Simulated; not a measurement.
# C2Cs2Pd, a composed functional: a self-consistent calculation at fixed positions

Program: an electronic-structure code (development build), plane waves with its own PAW datasets. The cell is disordered. It was generated, and needn't be a real material.

## Input

Lengths are in Å, energies in eV and positions fractional. Keys for the starting density, mixing and convergence are left out.

```yaml
crystal:
  lattice:
    - [4.94555, 0.028674, -1.238709]
    - [0.835349, 5.369879, -0.019468]
    - [-0.12448, 0.82033, 5.906598]
  atoms:
    - { symbol: C, position: [0.264378, 0.928675, 0.362842] }
    - { symbol: C, position: [0.507181, 0.020852, 0.703823] }
    - { symbol: Cs, position: [0.854475, 0.68144, 0.504345] }
    - { symbol: Cs, position: [0.314029, 0.407876, 0.115749] }
    - { symbol: Pd, position: [0.855204, 0.051203, 0.027164] }
kpoints:
  mp_grid: { grid: [4, 4, 3], shift: [0.0, 0.0, 0.0] }
magnetization:
  spin_polarized: false
scf:
  occupations: { method: cold, width: 0.0194 }
  lower_state_search: "off"
hamiltonian:
  pseudopotentials: { kind: paw }
  xc:
    exchange: { pbe: { weight: 1.0, kappa: 0.734, mu: 0.2718 } }
    correlation: lyp
basis:
  ecutwfc: 420
```

## Result

- Free energy: -18930.4866 eV per cell, -3786.0973 eV per atom (its zero depends on the PAW datasets)
- Energy extrapolated to zero smearing: -18930.4866 eV per cell
- Valence electrons: 44
- k-points at the start of the run: 26
- Spin: not polarised

Electrons near each atom are the smooth valence density's integral over a sphere (radii in Å: C 1.06, Cs 1.40, Pd 1.40). The spheres may overlap, only waves up to 11 Å⁻¹ are summed, and the values aren't ionic charges.

| Atom | Electrons |
|---|---|
| C 1 | 3.21 |
| C 2 | 3.13 |
| Cs 3 | 6.72 |
| Cs 4 | 6.70 |
| Pd 5 | 17.10 |

Long-wave Fourier components of the smooth valence density, as its integral over the cell times exp(-iG·r), in electrons:

| h k l | d, Å | Re | Im |
|---|---|---|---|
| 0 0 1 | 5.668 | 10.7 | -6.04 |
| 0 1 0 | 5.283 | 13.7 | -1.66 |
| 1 0 0 | 4.826 | 6.91 | 8.01 |
| 1 0 -1 | 4.337 | 9.00 | 8.57 |
| 0 1 1 | 4.261 | 8.43 | -10.6 |
| 1 1 0 | 3.975 | 4.48 | 11.0 |
| 0 1 -1 | 3.561 | 10.1 | -10.7 |
| 1 1 -1 | 3.422 | 12.4 | 15.0 |
| 1 -1 -1 | 3.286 | 4.20 | 21.7 |
| 1 -1 0 | 3.257 | 4.83 | 8.25 |
| 1 0 1 | 3.245 | 2.68 | 3.65 |
| 1 1 1 | 3.109 | 13.9 | 5.38 |
| 0 0 2 | 2.834 | 11.5 | -5.53 |
| 1 0 -2 | 2.821 | 6.79 | 10.7 |

This state isn't known to be the ground state.
